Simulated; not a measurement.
# F6AgSn, r2SCAN: a self-consistent calculation at fixed positions

Program: an electronic-structure code (development build), plane waves with its own PAW datasets. The cell is disordered. It was generated, and needn't be a real material.

## Input

Lengths are in Å, energies in eV and positions fractional. Keys for the starting density, mixing and convergence are left out.

```yaml
crystal:
  lattice:
    - [5.144177, 0.690149, 0.472859]
    - [-0.274299, 5.22508, 1.409622]
    - [-0.598889, 0.580931, 5.026916]
  atoms:
    - { symbol: F, position: [0.949461, 0.82314, 0.28656] }
    - { symbol: F, position: [0.934126, 0.85663, 0.751338] }
    - { symbol: F, position: [0.594141, 0.165188, 0.99522] }
    - { symbol: F, position: [0.913452, 0.250545, 0.737357] }
    - { symbol: F, position: [0.622664, 0.594228, 0.035797] }
    - { symbol: F, position: [0.650459, 0.247064, 0.405537] }
    - { symbol: Ag, position: [0.137796, 0.369195, 0.174049] }
    - { symbol: Sn, position: [0.460819, 0.73112, 0.480097] }
kpoints:
  mp_grid: { grid: [4, 4, 4], shift: [0.5, 0.5, 0.5] }
magnetization:
  spin_polarized: false
scf:
  occupations: { method: cold, width: 0.0249 }
  lower_state_search: "off"
hamiltonian:
  pseudopotentials: { kind: paw }
  xc: r2scan
basis:
  ecutwfc: 500
```

## Result

- Free energy: -18487.1308 eV per cell, -2310.8913 eV per atom (its zero depends on the PAW datasets)
- Energy extrapolated to zero smearing: -18487.1304 eV per cell
- Valence electrons: 75
- k-points at the start of the run: 32
- Spin: not polarised

Electrons near each atom are the smooth valence density's integral over a sphere (radii in Å: F 0.96, Ag 1.40, Sn 1.40). The spheres may overlap, only waves up to 11 Å⁻¹ are summed, and the values aren't ionic charges.

| Atom | Electrons |
|---|---|
| F 1 | 6.53 |
| F 2 | 6.45 |
| F 3 | 6.48 |
| F 4 | 6.44 |
| F 5 | 6.53 |
| F 6 | 6.47 |
| Ag 7 | 17.56 |
| Sn 8 | 11.60 |

Long-wave Fourier components of the smooth valence density, as its integral over the cell times exp(-iG·r), in electrons:

| h k l | d, Å | Re | Im |
|---|---|---|---|
| 1 0 0 | 5.178 | 3.74 | 6.44 |
| 0 1 0 | 4.996 | -7.23 | -4.94 |
| 0 0 1 | 4.722 | 2.30 | -13.6 |
| 0 1 1 | 4.341 | -10.6 | -0.94 |
| 1 1 0 | 3.819 | 0.76 | 2.28 |
| 1 0 -1 | 3.585 | 14.9 | -0.57 |
| 1 1 1 | 3.411 | -7.15 | 17.4 |
| 1 -1 0 | 3.407 | 2.41 | 13.5 |
| 1 0 1 | 3.400 | -4.76 | 0.61 |
| 1 -1 -1 | 3.248 | 0.58 | -0.65 |
| 0 1 -1 | 2.927 | -1.69 | -19.4 |
| 1 1 -1 | 2.664 | -14.7 | -6.70 |
| 0 2 1 | 2.659 | 19.2 | -1.96 |
| 2 0 0 | 2.589 | 14.6 | -11.1 |

This state isn't known to be the ground state.
